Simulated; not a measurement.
# Ca4Ga4Pt4, LDA: a self-consistent calculation at fixed positions

Program: an electronic-structure code (development build), plane waves with its own PAW datasets. The cell is strained, with displaced atoms. It was generated, and needn't be a real material.

## Input

Lengths are in Å, energies in eV and positions fractional. Keys for the starting density, mixing and convergence are left out.

```yaml
crystal:
  lattice:
    - [7.291868, -0.00227, -0.000899]
    - [-0.0014, 4.495247, -0.001392]
    - [-0.00095, -0.002387, 7.710854]
  atoms:
    - { symbol: Ca, position: [0.003483, 0.263178, 0.683845] }
    - { symbol: Ca, position: [0.4754, 0.737421, 0.195094] }
    - { symbol: Ca, position: [0.506504, 0.239124, 0.8106] }
    - { symbol: Ca, position: [0.994704, 0.752853, 0.302179] }
    - { symbol: Ga, position: [0.184707, 0.236769, 0.069551] }
    - { symbol: Ga, position: [0.323471, 0.765544, 0.578993] }
    - { symbol: Ga, position: [0.66432, 0.247988, 0.423073] }
    - { symbol: Ga, position: [0.826292, 0.748448, 0.918113] }
    - { symbol: Pt, position: [0.286207, 0.25053, 0.400549] }
    - { symbol: Pt, position: [0.206477, 0.766075, 0.897172] }
    - { symbol: Pt, position: [0.785487, 0.245083, 0.091115] }
    - { symbol: Pt, position: [0.705421, 0.761993, 0.589396] }
kpoints:
  mp_grid: { grid: [3, 4, 3], shift: [0.0, 0.5, 0.5] }
magnetization:
  spin_polarized: false
scf:
  occupations: { method: fermi_dirac }
  lower_state_search: "off"
hamiltonian:
  pseudopotentials: { kind: paw }
  xc: lda
basis:
  ecutwfc: 420
```

## Result

- Free energy: -70908.7813 eV per cell, -5909.0651 eV per atom (its zero depends on the PAW datasets)
- Energy extrapolated to zero smearing: -70908.6533 eV per cell
- Valence electrons: 164
- k-points at the start of the run: 18
- Spin: not polarised

Electrons near each atom are the smooth valence density's integral over a sphere (radii in Å: Ca 1.40, Ga 1.40, Pt 1.40). The spheres may overlap, only waves up to 11 Å⁻¹ are summed, and the values aren't ionic charges.

| Atom | Electrons |
|---|---|
| Ca 1 | 8.50 |
| Ca 2 | 8.51 |
| Ca 3 | 8.52 |
| Ca 4 | 8.49 |
| Ga 5 | 12.08 |
| Ga 6 | 12.08 |
| Ga 7 | 12.05 |
| Ga 8 | 12.03 |
| Pt 9 | 16.99 |
| Pt 10 | 17.00 |
| Pt 11 | 16.94 |
| Pt 12 | 16.97 |

Long-wave Fourier components of the smooth valence density, as the integral over the cell of the density times exp(-iG·r), in electrons:

| h k l | d, Å | Re | Im |
|---|---|---|---|
| 0 0 1 | 7.711 | -0.30 | 0.71 |
| 1 0 0 | 7.292 | -1.26 | -1.71 |
| 1 0 -1 | 5.299 | 20.0 | -1.39 |
| 1 0 1 | 5.297 | 18.7 | 0.91 |
| 0 1 0 | 4.495 | 4.37 | -0.12 |
| 0 1 -1 | 3.885 | 24.2 | -2.44 |
| 0 1 1 | 3.882 | -23.2 | 0.50 |
| 0 0 2 | 3.855 | 22.1 | 1.55 |
| 1 -1 0 | 3.828 | -0.81 | -2.84 |
| 2 0 0 | 3.646 | -42.4 | -0.67 |
| 1 -1 1 | 3.429 | -7.22 | -5.21 |
| 1 -1 -1 | 3.428 | -7.57 | -0.74 |
| 1 1 -1 | 3.428 | 8.95 | 1.25 |
| 1 1 1 | 3.426 | 11.4 | -1.26 |

This state isn't known to be the ground state.
